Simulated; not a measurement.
# TeClCu3S3, r2SCAN: a self-consistent calculation at fixed positions

Program: an electronic-structure code (development build), plane waves with its own PAW datasets. The cell is a crystal's, with a point defect. It was generated, and needn't be a real material.

## Input

Lengths are in Å, energies in eV and positions fractional. Keys for the starting density, mixing and convergence are left out.

```yaml
crystal:
  lattice:
    - [3.749257, 2.18693, 3.490665]
    - [-3.791387, 2.198321, 3.528402]
    - [-0.0112, -4.316094, 3.467154]
  atoms:
    - { symbol: Te, position: [0.24326, 0.253524, 0.258427] }
    - { symbol: Cl, position: [0.567931, 0.564854, 0.573304] }
    - { symbol: Cu, position: [0.769077, 0.200488, 0.765915] }
    - { symbol: S, position: [0.761758, 0.770507, 0.213693] }
    - { symbol: Cu, position: [0.211619, 0.758378, 0.785515] }
    - { symbol: S, position: [0.979339, 0.462716, 0.966698] }
    - { symbol: S, position: [0.975549, 0.972388, 0.467155] }
    - { symbol: Cu, position: [0.459535, 0.958704, 0.97936] }
kpoints:
  mp_grid: { grid: [3, 3, 4], shift: [0.0, 0.0, 0.5] }
magnetization:
  spin_polarized: false
scf:
  occupations: { method: fermi_dirac }
  lower_state_search: "off"
hamiltonian:
  pseudopotentials: { kind: paw }
  xc: r2scan
total_charge: 1
basis:
  ecutwfc: 500
```

## Result

- Free energy: -30694.3562 eV per cell, -3836.7945 eV per atom (its zero depends on the PAW datasets)
- Energy extrapolated to zero smearing: -30694.2885 eV per cell
- Valence electrons: 97
- k-points at the start of the run: 18
- Spin: not polarised

Electrons near each atom are the smooth valence density's integral over a sphere (radii in Å: Te 1.40, Cl 1.28, Cu 1.40, S 1.32). The spheres may overlap, only waves up to 11 Å⁻¹ are summed, and the values aren't ionic charges.

| Atom | Electrons |
|---|---|
| Te 1 | 13.99 |
| Cl 2 | 6.18 |
| Cu 3 | 18.34 |
| S 4 | 5.10 |
| Cu 5 | 18.41 |
| S 6 | 5.25 |
| S 7 | 5.29 |
| Cu 8 | 18.50 |

Long-wave Fourier components of the smooth valence density, as its integral over the cell times exp(-iG·r), in electrons:

| h k l | d, Å | Re | Im |
|---|---|---|---|
| 0 1 0 | 5.583 | 18.1 | -1.38 |
| 1 0 0 | 5.529 | -5.68 | -8.91 |
| 0 0 1 | 5.497 | 18.0 | 21.3 |
| 1 1 0 | 4.109 | 5.86 | -5.02 |
| 0 1 1 | 4.089 | 3.87 | 8.52 |
| 1 0 1 | 4.059 | -19.4 | -5.29 |
| 1 -1 0 | 3.770 | -26.5 | 3.24 |
| 0 1 -1 | 3.765 | 22.2 | 0.23 |
| 1 0 -1 | 3.756 | -1.94 | -7.24 |
| 1 1 1 | 3.495 | -19.6 | 35.8 |
| 1 1 -1 | 3.119 | -12.8 | -44.7 |
| 1 -1 -1 | 3.113 | -26.2 | 40.7 |
| 1 -1 1 | 3.105 | -28.8 | -40.4 |
| 0 2 0 | 2.792 | -17.8 | 0.66 |

This state isn't known to be the ground state.
